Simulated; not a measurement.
# Ba2Ti2O6, PBE +U: a self-consistent calculation at fixed positions

Program: an electronic-structure code (development build), plane waves with its own PAW datasets. The cell matches entry 1507757 of the Crystallography Open Database, at 0.962 times its volume per atom.

## Input

Lengths are in Å, energies in eV and positions fractional. Keys for the starting density, mixing and convergence are left out.

```yaml
crystal:
  lattice:
    - [3.95586091, 0.0, 3.95586091]
    - [0.0, 3.95586091, 0.0]
    - [3.95586091, 0.0, -3.95586091]
  atoms:
    - { symbol: Ba, position: [0.0, 0.5, 0.5] }
    - { symbol: Ba, position: [0.5, 0.5, 0.0] }
    - { symbol: Ti, position: [0.0, 0.0, 0.0] }
    - { symbol: Ti, position: [0.5, 0.0, 0.5] }
    - { symbol: O, position: [0.25, 0.0, 0.25] }
    - { symbol: O, position: [0.75, 0.0, 0.75] }
    - { symbol: O, position: [0.0, 0.5, 0.0] }
    - { symbol: O, position: [0.5, 0.5, 0.5] }
    - { symbol: O, position: [0.25, 0.0, 0.75] }
    - { symbol: O, position: [0.75, 0.0, 0.25] }
kpoints:
  mp_grid: { grid: [3, 5, 3], shift: [0.0, 0.5, 0.0] }
magnetization:
  spin_polarized: false
scf:
  occupations: { method: gaussian, width: 0.0284 }
hamiltonian:
  pseudopotentials: { kind: paw }
  xc: pbe
  hubbard:
    projectors: all-electron-ortho-atomic
    sites: [{ species: Ti, l: d, u_eff: 3.91 }]
basis:
  ecutwfc: 420
```

## Result

- Free energy: -20312.1470 eV per cell, -2031.2147 eV per atom (its zero depends on the PAW datasets)
- Energy extrapolated to zero smearing: -20312.1470 eV per cell
- Valence electrons: 80
- k-points at the start of the run: 9
- Spin: not polarised

Electrons near each atom are the smooth valence density's integral over a sphere (radii in Å: Ba 1.40, Ti 1.40, O 0.95). The spheres may overlap, only waves up to 11 Å⁻¹ are summed, and the values aren't ionic charges.

| Atom | Electrons |
|---|---|
| Ba 1 | 7.49 |
| Ba 2 | 7.49 |
| Ti 3 | 11.78 |
| Ti 4 | 11.78 |
| O 5 | 5.75 |
| O 6 | 5.75 |
| O 7 | 5.75 |
| O 8 | 5.75 |
| O 9 | 5.75 |
| O 10 | 5.75 |

Eigenvalues of the Hubbard occupation matrices (for one spin):

- Ti 3 3d: 0.17 0.17 0.17 0.29 0.29
- Ti 4 3d: 0.17 0.17 0.17 0.29 0.29

Long-wave Fourier components of the smooth valence density, as its integral over the cell times exp(-iG·r), in electrons:

| h k l | d, Å | Re | Im |
|---|---|---|---|
| 0 1 0 | 3.956 | 16.9 | 0.00 |
| 1 0 1 | 3.956 | 16.9 | 0.00 |
| 1 0 -1 | 3.956 | 16.9 | 0.00 |
| 0 0 2 | 2.797 | 10.7 | 0.00 |
| 1 1 1 | 2.797 | 10.7 | 0.00 |
| 1 1 -1 | 2.797 | 10.7 | 0.00 |
| 1 -1 1 | 2.797 | 10.7 | 0.00 |
| 1 -1 -1 | 2.797 | 10.7 | 0.00 |
| 2 0 0 | 2.797 | 10.7 | 0.00 |
| 0 1 2 | 2.284 | -14.0 | 0.00 |
| 0 1 -2 | 2.284 | -14.0 | 0.00 |
| 2 1 0 | 2.284 | -14.0 | 0.00 |
| 2 -1 0 | 2.284 | -14.0 | 0.00 |
| 0 2 0 | 1.978 | 29.1 | 0.00 |

This state isn't known to be the ground state.
